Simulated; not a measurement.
# MoH3, PBE: a self-consistent calculation at fixed positions

Program: an electronic-structure code (development build), plane waves with its own PAW datasets. The system is an isolated atom, molecule or cluster in a periodic box.

## Input

Lengths are in Å, energies in eV and positions fractional. Keys for the starting density, mixing and convergence are left out.

```yaml
crystal:
  lattice:
    - [13.789471, 0.0, 0.0]
    - [0.0, 13.789471, 0.0]
    - [0.0, 0.0, 13.789471]
  atoms:
    - { symbol: Mo, position: [0.5, 0.5, 0.5], spin: 2 }
    - { symbol: H, position: [0.635464601, 0.5, 0.5] }
    - { symbol: H, position: [0.4322677, 0.617315785, 0.5] }
    - { symbol: H, position: [0.4322677, 0.382684215, 0.5] }
kpoints:
  mp_grid: { grid: [1, 1, 1], shift: [0.0, 0.0, 0.0] }
magnetization:
  spin_polarized: true
scf:
  occupations: { method: fermi_dirac }
hamiltonian:
  pseudopotentials: { kind: paw }
  xc: pbe
basis:
  ecutwfc: 420
```

## Result

- Free energy: -4997.7720 eV per cell, -1249.4430 eV per atom (its zero depends on the PAW datasets)
- Energy extrapolated to zero smearing: -4997.7717 eV per cell
- Valence electrons: 17
- k-points at the start of the run: 1
- Spin: collinear
- Total spin moment of the cell: about 3.0 μB

Electrons near each atom are the smooth valence density's integral over a sphere (radii in Å: Mo 1.40, H 0.66). The spheres may overlap, only waves up to 11 Å⁻¹ are summed, and the values aren't ionic charges. The spin moments are the program's own, from other spheres that don't overlap.

| Atom | Electrons | Spin moment, μB |
|---|---|---|
| Mo 1 | 12.27 | 1.39 |
| H 2 | 0.62 | -0.06 |
| H 3 | 0.62 | -0.06 |
| H 4 | 0.62 | -0.06 |

Long-wave Fourier components of the smooth valence density, as its integral over the cell times exp(-iG·r), in electrons:

| h k l | d, Å | Re | Im |
|---|---|---|---|
| 0 0 1 | 13.790 | -16.5 | 0.00 |
| 0 1 0 | 13.790 | -15.9 | 0.00 |
| 1 0 0 | 13.790 | -15.9 | -0.09 |
| 0 1 1 | 9.751 | 15.4 | 0.00 |
| 0 1 -1 | 9.751 | 15.4 | 0.00 |
| 1 0 1 | 9.751 | 15.4 | 0.08 |
| 1 0 -1 | 9.751 | 15.4 | 0.08 |
| 1 1 0 | 9.751 | 14.9 | -0.16 |
| 1 -1 0 | 9.751 | 14.9 | -0.16 |
| 1 1 1 | 7.961 | -14.5 | 0.15 |
| 1 1 -1 | 7.961 | -14.5 | 0.15 |
| 1 -1 1 | 7.961 | -14.5 | 0.15 |
| 1 -1 -1 | 7.961 | -14.5 | 0.15 |
| 0 0 2 | 6.895 | 15.1 | 0.00 |

This state isn't known to be the ground state.
